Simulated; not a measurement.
# Ag2LuIn, PBE: a self-consistent calculation at fixed positions

Program: an electronic-structure code (development build), plane waves with its own PAW datasets. The cell is a known structure type with other elements put in, then strained and with its atoms displaced. It was generated, and needn't be a real material.

## Input

Lengths are in Å, energies in eV and positions fractional. Keys for the starting density, mixing and convergence are left out.

```yaml
crystal:
  lattice:
    - [0.002038, 3.451066, 3.442727]
    - [3.451222, 0.003783, 3.440983]
    - [3.434328, 3.432428, 0.020677]
  atoms:
    - { symbol: Ag, position: [0.248956, 0.231228, 0.251721] }
    - { symbol: Ag, position: [0.757039, 0.731885, 0.781421] }
    - { symbol: Lu, position: [0.514233, 0.488396, 0.520366] }
    - { symbol: In, position: [0.976874, 0.016593, 0.011292] }
kpoints:
  mp_grid: { grid: [5, 5, 5], shift: [0.0, 0.0, 0.5] }
magnetization:
  spin_polarized: false
scf:
  occupations: { method: gaussian, width: 0.2131 }
  lower_state_search: "off"
hamiltonian:
  pseudopotentials: { kind: paw }
  xc: pbe
basis:
  ecutwfc: 420
```

## Result

- Free energy: -35512.5514 eV per cell, -8878.1379 eV per atom (its zero depends on the PAW datasets)
- Energy extrapolated to zero smearing: -35512.5346 eV per cell
- Valence electrons: 76
- k-points at the start of the run: 63
- Spin: not polarised

Electrons near each atom are the smooth valence density's integral over a sphere (radii in Å: Ag 1.40, Lu 1.40, In 1.40). The spheres may overlap, only waves up to 11 Å⁻¹ are summed, and the values aren't ionic charges.

| Atom | Electrons |
|---|---|
| Ag 1 | 18.16 |
| Ag 2 | 18.16 |
| Lu 3 | 22.88 |
| In 4 | 11.52 |

Long-wave Fourier components of the smooth valence density, as the integral over the cell of the density times exp(-iG·r), in electrons:

| h k l | d, Å | Re | Im |
|---|---|---|---|
| 1 1 1 | 3.980 | -13.7 | 2.59 |
| 1 0 0 | 3.977 | -9.62 | 3.10 |
| 0 1 0 | 3.974 | -10.3 | -2.39 |
| 0 0 1 | 3.948 | -7.45 | 1.56 |
| 0 1 1 | 3.442 | -0.76 | -2.82 |
| 1 0 1 | 3.440 | -0.79 | 0.00 |
| 1 1 0 | 3.431 | -0.60 | -2.64 |
| 1 -1 0 | 2.438 | 41.5 | -3.74 |
| 2 1 1 | 2.437 | 41.4 | -3.29 |
| 1 2 1 | 2.437 | 41.7 | 0.39 |
| 1 1 2 | 2.428 | 40.7 | -6.88 |
| 1 0 -1 | 2.423 | 41.5 | 3.65 |
| 0 1 -1 | 2.421 | 40.9 | 7.30 |
| 0 2 1 | 2.079 | -9.98 | -1.83 |

This state isn't known to be the ground state.
